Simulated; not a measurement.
# Zr6In2, a composed functional: a self-consistent calculation at fixed positions

Program: an electronic-structure code (development build), plane waves with its own PAW datasets. The cell is a known structure type with other elements put in, at an estimated volume, with no exact symmetry. It was generated, and needn't be a real material.

## Input

Lengths are in Å, energies in eV and positions fractional. Keys for the starting density, mixing and convergence are left out.

```yaml
crystal:
  lattice:
    - [8.63605405, -0.02978883, -0.03936015]
    - [-0.01489491, 4.38425694, 0.0016352]
    - [-0.01968008, 0.0016352, 4.33103693]
  atoms:
    - { symbol: Zr, position: [0.993187, 0.541992, 0.503683] }
    - { symbol: Zr, position: [0.4991, 0.494838, 0.503964] }
    - { symbol: Zr, position: [0.249932, 0.011713, 0.506585] }
    - { symbol: Zr, position: [0.750771, 0.999244, 0.517343] }
    - { symbol: Zr, position: [0.247526, 0.500547, 0.015249] }
    - { symbol: Zr, position: [0.748445, 0.49545, 0.988737] }
    - { symbol: In, position: [0.991634, 0.999159, 0.013965] }
    - { symbol: In, position: [0.508154, 0.99105, 0.983524] }
kpoints:
  mp_grid: { grid: [2, 4, 4], shift: [0.5, 0.0, 0.0] }
magnetization:
  spin_polarized: false
scf:
  occupations: { method: fermi_dirac }
  lower_state_search: "off"
hamiltonian:
  pseudopotentials: { kind: paw }
  xc: { exchange: r2scan, correlation: pbesol }
basis:
  ecutwfc: 500
```

## Result

- Free energy: -36454.4838 eV per cell, -4556.8105 eV per atom (its zero depends on the PAW datasets)
- Energy extrapolated to zero smearing: -36454.3845 eV per cell
- Valence electrons: 98
- k-points at the start of the run: 16
- Spin: not polarised

Electrons near each atom are the smooth valence density's integral over a sphere (radii in Å: Zr 1.40, In 1.40). The spheres may overlap, only waves up to 11 Å⁻¹ are summed, and the values aren't ionic charges.

| Atom | Electrons |
|---|---|
| Zr 1 | 10.20 |
| Zr 2 | 10.18 |
| Zr 3 | 10.16 |
| Zr 4 | 10.24 |
| Zr 5 | 10.16 |
| Zr 6 | 10.23 |
| In 7 | 11.82 |
| In 8 | 11.81 |

Long-wave Fourier components of the smooth valence density, as its integral over the cell times exp(-iG·r), in electrons:

| h k l | d, Å | Re | Im |
|---|---|---|---|
| 1 0 0 | 8.636 | 0.11 | 1.66 |
| 0 1 0 | 4.384 | 3.16 | 1.76 |
| 0 0 1 | 4.331 | 2.82 | 1.63 |
| 2 0 0 | 4.318 | 2.73 | 0.49 |
| 1 -1 0 | 3.920 | 0.76 | -1.11 |
| 1 1 0 | 3.898 | -0.19 | 2.51 |
| 1 0 -1 | 3.885 | 1.84 | 2.52 |
| 1 0 1 | 3.857 | -1.79 | -1.08 |
| 2 -1 0 | 3.087 | 3.74 | -2.63 |
| 0 1 1 | 3.082 | 3.24 | 0.23 |
| 0 1 -1 | 3.080 | 3.32 | -1.55 |
| 2 0 -1 | 3.072 | 3.25 | -0.57 |
| 2 1 0 | 3.066 | 3.55 | 2.23 |
| 2 0 1 | 3.044 | 3.50 | -1.28 |

This state isn't known to be the ground state.
